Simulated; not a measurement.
# ZrBr2, a composed functional: a self-consistent calculation at fixed positions

Program: an electronic-structure code (development build), plane waves with its own PAW datasets. The system is an isolated atom, molecule or cluster in a periodic box.

## Input

Lengths are in Å, energies in eV and positions fractional. Keys for the starting density, mixing and convergence are left out.

```yaml
crystal:
  lattice:
    - [12.069766, 0.0, 0.0]
    - [0.0, 11.049693, 0.0]
    - [0.0, 0.0, 13.592962]
  atoms:
    - { symbol: Zr, position: [0.501016639, 0.504133878, 0.491909871] }
    - { symbol: Br, position: [0.373677518, 0.408174278, 0.331804086] }
    - { symbol: Br, position: [0.626322482, 0.591825722, 0.668195914] }
kpoints:
  mp_grid: { grid: [1, 1, 1], shift: [0.0, 0.0, 0.0] }
magnetization:
  spin_polarized: false
scf:
  occupations: { method: fermi_dirac }
  lower_state_search: "off"
hamiltonian:
  pseudopotentials: { kind: paw }
  xc: { exchange: r2scan, correlation: pbe }
basis:
  ecutwfc: 500
```

## Result

- Free energy: -9777.4385 eV per cell, -3259.1462 eV per atom (its zero depends on the PAW datasets)
- Energy extrapolated to zero smearing: -9777.2724 eV per cell
- Valence electrons: 26
- k-points at the start of the run: 1
- Spin: not polarised

Electrons near each atom are the smooth valence density's integral over a sphere (radii in Å: Zr 1.40, Br 1.40). The spheres may overlap, only waves up to 11 Å⁻¹ are summed, and the values aren't ionic charges.

| Atom | Electrons |
|---|---|
| Zr 1 | 9.55 |
| Br 2 | 6.03 |
| Br 3 | 6.01 |

Long-wave Fourier components of the smooth valence density, as its integral over the cell times exp(-iG·r), in electrons:

| h k l | d, Å | Re | Im |
|---|---|---|---|
| 0 0 1 | 13.593 | -17.8 | -0.52 |
| 1 0 0 | 12.070 | -20.5 | 0.09 |
| 0 1 0 | 11.050 | -22.1 | 0.30 |
| 1 0 1 | 9.025 | 6.73 | 0.43 |
| 1 0 -1 | 9.025 | 23.1 | -0.58 |
| 0 1 1 | 8.574 | 9.48 | 0.23 |
| 0 1 -1 | 8.574 | 21.8 | -0.77 |
| 1 1 0 | 8.150 | 12.8 | -0.35 |
| 1 -1 0 | 8.150 | 22.7 | 0.19 |
| 1 1 1 | 6.990 | -0.42 | -0.18 |
| 1 1 -1 | 6.990 | -21.4 | 0.82 |
| 1 -1 1 | 6.990 | -13.4 | -0.66 |
| 1 -1 -1 | 6.990 | -18.0 | 0.29 |
| 0 0 2 | 6.796 | 3.38 | 0.96 |

This state isn't known to be the ground state.
